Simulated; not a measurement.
# N8Zn4Ge4, a composed functional: a self-consistent calculation at fixed positions

Program: an electronic-structure code (development build), plane waves with its own PAW datasets. The cell is strained, with displaced atoms. It was generated, and needn't be a real material.

## Input

Lengths are in Å, energies in eV and positions fractional. Keys for the starting density, mixing and convergence are left out.

```yaml
crystal:
  lattice:
    - [5.416703, 2.7e-05, 4.7e-05]
    - [3.2e-05, 6.396281, 7.3e-05]
    - [4.5e-05, 5.9e-05, 5.158413]
  atoms:
    - { symbol: "N", position: [0.072472, 0.114573, 0.393898] }
    - { symbol: "N", position: [0.909892, 0.879918, 0.862775] }
    - { symbol: "N", position: [0.406017, 0.60624, 0.867456] }
    - { symbol: "N", position: [0.555046, 0.374897, 0.355945] }
    - { symbol: Zn, position: [0.080032, 0.621443, 0.994744] }
    - { symbol: Zn, position: [0.910929, 0.369794, 0.506896] }
    - { symbol: Zn, position: [0.414967, 0.122005, 0.499652] }
    - { symbol: Zn, position: [0.596756, 0.884738, 0.003488] }
    - { symbol: Ge, position: [0.080265, 0.129724, 0.016257] }
    - { symbol: Ge, position: [0.899328, 0.882096, 0.475407] }
    - { symbol: Ge, position: [0.429226, 0.627972, 0.479789] }
    - { symbol: Ge, position: [0.580264, 0.386812, 0.995235] }
    - { symbol: "N", position: [0.095552, 0.628991, 0.374253] }
    - { symbol: "N", position: [0.887511, 0.373512, 0.887916] }
    - { symbol: "N", position: [0.393733, 0.140138, 0.904516] }
    - { symbol: "N", position: [0.601862, 0.871961, 0.36657] }
kpoints:
  mp_grid: { grid: [4, 3, 4], shift: [0.0, 0.0, 0.5] }
magnetization:
  spin_polarized: false
scf:
  occupations: { method: fermi_dirac }
  lower_state_search: "off"
hamiltonian:
  pseudopotentials: { kind: paw }
  xc:
    exchange: { pbe: { weight: 1.0, kappa: 0.602, mu: 0.1076 } }
    correlation: lda
basis:
  ecutwfc: 420
```

## Result

- Free energy: -33357.1736 eV per cell, -2084.8234 eV per atom (its zero depends on the PAW datasets)
- Energy extrapolated to zero smearing: -33357.1736 eV per cell
- Valence electrons: 144
- k-points at the start of the run: 24
- Spin: not polarised

Electrons near each atom are the smooth valence density's integral over a sphere (radii in Å: N 1.02, Zn 1.40, Ge 1.40). The spheres may overlap, only waves up to 11 Å⁻¹ are summed, and the values aren't ionic charges.

| Atom | Electrons |
|---|---|
| N 1 | 5.10 |
| N 2 | 4.97 |
| N 3 | 5.04 |
| N 4 | 5.08 |
| Zn 5 | 12.29 |
| Zn 6 | 12.01 |
| Zn 7 | 12.09 |
| Zn 8 | 12.29 |
| Ge 9 | 13.88 |
| Ge 10 | 14.33 |
| Ge 11 | 13.93 |
| Ge 12 | 14.51 |
| N 13 | 4.96 |
| N 14 | 5.11 |
| N 15 | 5.06 |
| N 16 | 5.23 |

Long-wave Fourier components of the smooth valence density, as the integral over the cell of the density times exp(-iG·r), in electrons:

| h k l | d, Å | Re | Im |
|---|---|---|---|
| 0 1 0 | 6.396 | -0.03 | -1.05 |
| 1 0 0 | 5.417 | -0.83 | 2.79 |
| 0 0 1 | 5.158 | 0.85 | -4.23 |
| 1 1 0 | 4.134 | 3.67 | 1.23 |
| 1 -1 0 | 4.134 | 7.52 | 2.29 |
| 0 1 1 | 4.015 | -0.42 | -7.12 |
| 0 1 -1 | 4.015 | -3.92 | -2.74 |
| 1 0 1 | 3.736 | 0.26 | -0.08 |
| 1 0 -1 | 3.736 | 0.98 | -1.18 |
| 1 1 1 | 3.226 | 0.22 | -0.81 |
| 1 -1 -1 | 3.226 | -2.08 | -0.87 |
| 1 -1 1 | 3.226 | 1.22 | -6.31 |
| 1 1 -1 | 3.226 | -1.32 | 0.29 |
| 0 2 0 | 3.198 | 3.09 | 0.03 |

This state isn't known to be the ground state.
